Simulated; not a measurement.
# Ir2B2Ba, PBE: a self-consistent calculation at fixed positions

Program: an electronic-structure code (development build), plane waves with its own PAW datasets. The cell is disordered. It was generated, and needn't be a real material.

## Input

Lengths are in Å, energies in eV and positions fractional. Keys for the starting density, mixing and convergence are left out.

```yaml
crystal:
  lattice:
    - [4.382844, -0.523444, -1.013016]
    - [-0.103555, 4.698095, 0.374174]
    - [0.112017, -0.746069, 4.827699]
  atoms:
    - { symbol: Ir, position: [0.89507, 0.834321, 0.808359] }
    - { symbol: Ir, position: [0.381992, 0.436038, 0.762177] }
    - { symbol: B, position: [0.160802, 0.788674, 0.391942] }
    - { symbol: B, position: [0.897509, 0.34871, 0.853289] }
    - { symbol: Ba, position: [0.668092, 0.158365, 0.295025] }
kpoints:
  mp_grid: { grid: [4, 4, 4], shift: [0.0, 0.5, 0.0] }
magnetization:
  spin_polarized: false
scf:
  occupations: { method: fermi_dirac }
  lower_state_search: "off"
hamiltonian:
  pseudopotentials: { kind: paw }
  xc: pbe
basis:
  ecutwfc: 420
```

## Result

- Free energy: -30127.2879 eV per cell, -6025.4576 eV per atom (its zero depends on the PAW datasets)
- Energy extrapolated to zero smearing: -30127.2335 eV per cell
- Valence electrons: 50
- k-points at the start of the run: 32
- Spin: not polarised

Electrons near each atom are the smooth valence density's integral over a sphere (radii in Å: Ir 1.40, B 1.15, Ba 1.40). The spheres may overlap, only waves up to 11 Å⁻¹ are summed, and the values aren't ionic charges.

| Atom | Electrons |
|---|---|
| Ir 1 | 15.71 |
| Ir 2 | 15.72 |
| B 3 | 2.12 |
| B 4 | 2.59 |
| Ba 5 | 7.50 |

Long-wave Fourier components of the smooth valence density, as its integral over the cell times exp(-iG·r), in electrons:

| h k l | d, Å | Re | Im |
|---|---|---|---|
| 0 0 1 | 4.779 | 3.79 | 20.7 |
| 0 1 0 | 4.632 | -2.92 | 1.50 |
| 1 0 0 | 4.388 | 0.44 | 3.72 |
| 1 0 -1 | 3.602 | 0.09 | -0.21 |
| 0 1 -1 | 3.516 | 5.97 | 10.7 |
| 1 -1 0 | 3.498 | 14.2 | -0.81 |
| 0 1 1 | 3.164 | -5.77 | -5.39 |
| 1 0 1 | 2.957 | 5.23 | 4.02 |
| 1 1 0 | 2.944 | 5.52 | 20.6 |
| 1 -1 -1 | 2.932 | 5.20 | -20.3 |
| 1 1 -1 | 2.763 | 11.9 | 1.55 |
| 1 -1 1 | 2.725 | 3.82 | 18.1 |
| 0 0 2 | 2.389 | -14.7 | 8.66 |
| 0 2 0 | 2.316 | -0.09 | 10.8 |

This state isn't known to be the ground state.
